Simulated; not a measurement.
# Ga2Ru2, r2SCANh: a self-consistent calculation at fixed positions

Program: an electronic-structure code (development build), plane waves with its own PAW datasets. The cell is strained, with displaced atoms. It was generated, and needn't be a real material.

## Input

Lengths are in Å, energies in eV and positions fractional. Keys for the starting density, mixing and convergence are left out.

```yaml
crystal:
  lattice:
    - [2.983897, -0.018739, -2.94298]
    - [-0.012351, 2.926336, 0.006389]
    - [3.017386, -0.005962, 2.976469]
  atoms:
    - { symbol: Ga, position: [0.976127, 0.006148, 0.99545] }
    - { symbol: Ga, position: [0.529508, 0.92167, 0.467767] }
    - { symbol: Ru, position: [0.01016, 0.58683, 0.483766] }
    - { symbol: Ru, position: [0.47043, 0.534117, 0.05636] }
kpoints:
  mp_grid: { grid: [3, 5, 3], shift: [0, 0, 0] }
magnetization:
  spin_polarized: false
scf:
  occupations: { method: fermi_dirac }
hamiltonian:
  pseudopotentials: { kind: paw }
  xc: r2scanh
basis:
  ecutwfc: 500
```

## Result

The hybrid ran on the mesh above. Its free energy and density were then corrected to a 4×6×4 mesh, by adding the change that an r2SCAN run showed between the two meshes.

- Free energy: -19358.9810 eV per cell, -4839.7453 eV per atom (its zero depends on the PAW datasets)
- Valence electrons: 58
- k-points at the start of the run: 23
- Spin: not polarised

Electrons near each atom are the smooth valence density's integral over a sphere (radii in Å: Ga 1.40, Ru 1.40). The spheres may overlap, only waves up to 11 Å⁻¹ are summed, and the values aren't ionic charges.

| Atom | Electrons |
|---|---|
| Ga 1 | 12.67 |
| Ga 2 | 13.23 |
| Ru 3 | 15.60 |
| Ru 4 | 15.74 |

Long-wave Fourier components of the smooth valence density, as the integral over the cell of the density times exp(-iG·r), in electrons:

| h k l | d, Å | Re | Im |
|---|---|---|---|
| 0 0 1 | 4.238 | -0.50 | -7.41 |
| 1 0 0 | 4.191 | 0.25 | 0.48 |
| 1 0 1 | 3.000 | -1.28 | 3.07 |
| 1 0 -1 | 2.960 | -0.40 | -5.74 |
| 0 1 0 | 2.926 | -0.48 | 11.0 |
| 0 1 -1 | 2.411 | -1.19 | -8.54 |
| 1 -1 0 | 2.409 | 1.93 | 5.93 |
| 0 1 1 | 2.405 | 2.35 | -4.35 |
| 1 1 0 | 2.389 | 1.69 | 2.57 |
| 0 0 2 | 2.119 | 24.9 | 0.46 |
| 1 -1 1 | 2.104 | 24.9 | 1.97 |
| 2 0 0 | 2.095 | 25.5 | 1.00 |
| 1 1 1 | 2.086 | 24.4 | -0.79 |
| 1 -1 -1 | 2.086 | 21.8 | 2.11 |

This state isn't known to be the ground state.
